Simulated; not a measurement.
# Pb2CoCuO6, PBE: a self-consistent calculation at fixed positions

Program: an electronic-structure code (development build), plane waves with its own PAW datasets. The cell is a known structure type with other elements put in, then strained and with its atoms displaced. It was generated, and needn't be a real material.

## Input

Lengths are in Å, energies in eV and positions fractional. Keys for the starting density, mixing and convergence are left out.

```yaml
crystal:
  lattice:
    - [-2.776673, 2.813363, 3.831921]
    - [2.76103, -2.688964, 3.732867]
    - [2.692622, 2.604913, -3.743931]
  atoms:
    - { symbol: Pb, position: [0.268085, 0.750642, 0.484109] }
    - { symbol: Pb, position: [0.757864, 0.292729, 0.511335] }
    - { symbol: Co, position: [0.018094, 0.988049, 0.024763] }
    - { symbol: Cu, position: [0.502158, 0.511887, 0.000647] }
    - { symbol: O, position: [0.269423, 0.266599, 0.507563] }
    - { symbol: O, position: [0.271167, 0.726935, 0.977755] }
    - { symbol: O, position: [0.705109, 0.74632, 0.466271] }
    - { symbol: O, position: [0.735945, 0.268304, 0.012106] }
    - { symbol: O, position: [0.274607, 0.260173, 0.041605] }
    - { symbol: O, position: [0.734005, 0.763481, 0.978614] }
kpoints:
  mp_grid: { grid: [4, 4, 5], shift: [0.5, 0.5, 0.0] }
magnetization:
  spin_polarized: false
scf:
  occupations: { method: fermi_dirac }
  lower_state_search: "off"
hamiltonian:
  pseudopotentials: { kind: paw }
  xc: pbe
basis:
  ecutwfc: 420
```

## Result

- Free energy: -38959.0005 eV per cell, -3895.9000 eV per atom (its zero depends on the PAW datasets)
- Energy extrapolated to zero smearing: -38958.8532 eV per cell
- Valence electrons: 100
- k-points at the start of the run: 40
- Spin: not polarised

Electrons near each atom are the smooth valence density's integral over a sphere (radii in Å: Pb 1.40, Co 1.39, Cu 1.40, O 0.95). The spheres may overlap, only waves up to 11 Å⁻¹ are summed, and the values aren't ionic charges.

| Atom | Electrons |
|---|---|
| Pb 1 | 11.80 |
| Pb 2 | 11.79 |
| Co 3 | 17.52 |
| Cu 4 | 20.62 |
| O 5 | 5.64 |
| O 6 | 5.67 |
| O 7 | 5.64 |
| O 8 | 5.57 |
| O 9 | 5.59 |
| O 10 | 5.65 |

Long-wave Fourier components of the smooth valence density, as its integral over the cell times exp(-iG·r), in electrons:

| h k l | d, Å | Re | Im |
|---|---|---|---|
| 1 0 0 | 4.472 | -7.31 | -1.47 |
| 1 0 -1 | 4.429 | -0.44 | 0.66 |
| 0 1 0 | 4.415 | -6.49 | 2.63 |
| 0 1 -1 | 4.336 | -0.18 | 4.27 |
| 1 -1 0 | 3.902 | 21.2 | -0.59 |
| 0 0 1 | 3.784 | 20.9 | -3.57 |
| 1 1 -1 | 3.781 | 21.4 | 3.99 |
| 2 0 -1 | 2.751 | 30.5 | -2.35 |
| 1 -1 -1 | 2.726 | 30.5 | 2.18 |
| 1 -1 1 | 2.707 | 29.7 | -4.00 |
| 1 1 0 | 2.702 | 30.3 | -4.05 |
| 0 2 -1 | 2.681 | 29.0 | -2.73 |
| 1 1 -2 | 2.647 | 29.2 | -0.82 |
| 2 -1 0 | 2.357 | -1.97 | -4.53 |

This state isn't known to be the ground state.
